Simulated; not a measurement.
# TmPd2Si2, PBE: a self-consistent calculation at fixed positions

Program: an electronic-structure code (development build), plane waves with its own PAW datasets. The cell matches entry 1538946 of the Crystallography Open Database, at 0.989 times its volume per atom.

## Input

Lengths are in Å, energies in eV and positions fractional. Keys for the starting density, mixing and convergence are left out.

```yaml
crystal:
  lattice:
    - [-2.04125576, 2.04125576, 4.92232538]
    - [2.04125576, -2.04125576, 4.92232538]
    - [2.04125576, 2.04125576, -4.92232538]
  atoms:
    - { symbol: Tm, position: [0.0, 0.0, 0.0] }
    - { symbol: Pd, position: [0.75, 0.25, 0.5] }
    - { symbol: Pd, position: [0.25, 0.75, 0.5] }
    - { symbol: Si, position: [0.375, 0.375, 0.0] }
    - { symbol: Si, position: [0.625, 0.625, 0.0] }
kpoints:
  mp_grid: { grid: [5, 5, 6], shift: [0.0, 0.0, 0.5] }
magnetization:
  spin_polarized: true
scf:
  occupations: { method: fermi_dirac }
hamiltonian:
  pseudopotentials: { kind: paw }
  xc: pbe
basis:
  ecutwfc: 420
```

## Result

- Free energy: -28133.0828 eV per cell, -5626.6166 eV per atom (its zero depends on the PAW datasets)
- Energy extrapolated to zero smearing: -28132.9446 eV per cell
- Valence electrons: 67
- k-points at the start of the run: 75 (the crystal's symmetry wasn't imposed)
- Spin: collinear
- Total spin moment of the cell: about 1.4 μB

Electrons near each atom are the smooth valence density's integral over a sphere (radii in Å: Tm 1.40, Pd 1.40, Si 1.40). The spheres may overlap, only waves up to 11 Å⁻¹ are summed, and the values aren't ionic charges. The spin moments are the program's own, from other spheres that don't overlap.

| Atom | Electrons | Spin moment, μB |
|---|---|---|
| Tm 1 | 20.83 | 1.42 |
| Pd 2 | 17.72 | 0.00 |
| Pd 3 | 17.72 | 0.00 |
| Si 4 | 3.86 | 0.00 |
| Si 5 | 3.86 | 0.00 |

Long-wave Fourier components of the smooth valence density, as its integral over the cell times exp(-iG·r), in electrons:

| h k l | d, Å | Re | Im |
|---|---|---|---|
| 1 1 -1 | 4.922 | -10.8 | 0.00 |
| 0 1 0 | 3.771 | 15.1 | 0.00 |
| 0 1 -1 | 3.771 | 15.1 | 0.00 |
| 1 0 0 | 3.771 | 15.1 | 0.00 |
| 1 0 -1 | 3.771 | 15.1 | 0.00 |
| 0 0 1 | 2.887 | -5.31 | 0.00 |
| 1 -1 0 | 2.887 | -5.32 | 0.00 |
| 1 2 -2 | 2.558 | 15.0 | 0.00 |
| 1 2 -1 | 2.558 | 15.0 | 0.00 |
| 2 1 -2 | 2.558 | 15.0 | 0.00 |
| 2 1 -1 | 2.558 | 15.0 | 0.00 |
| 0 2 -1 | 2.490 | 33.5 | 0.00 |
| 1 1 0 | 2.490 | 33.5 | 0.00 |
| 1 1 -2 | 2.490 | 33.5 | 0.00 |

This state isn't known to be the ground state. An open f shell has many self-consistent states, and a run often ends in a higher one.
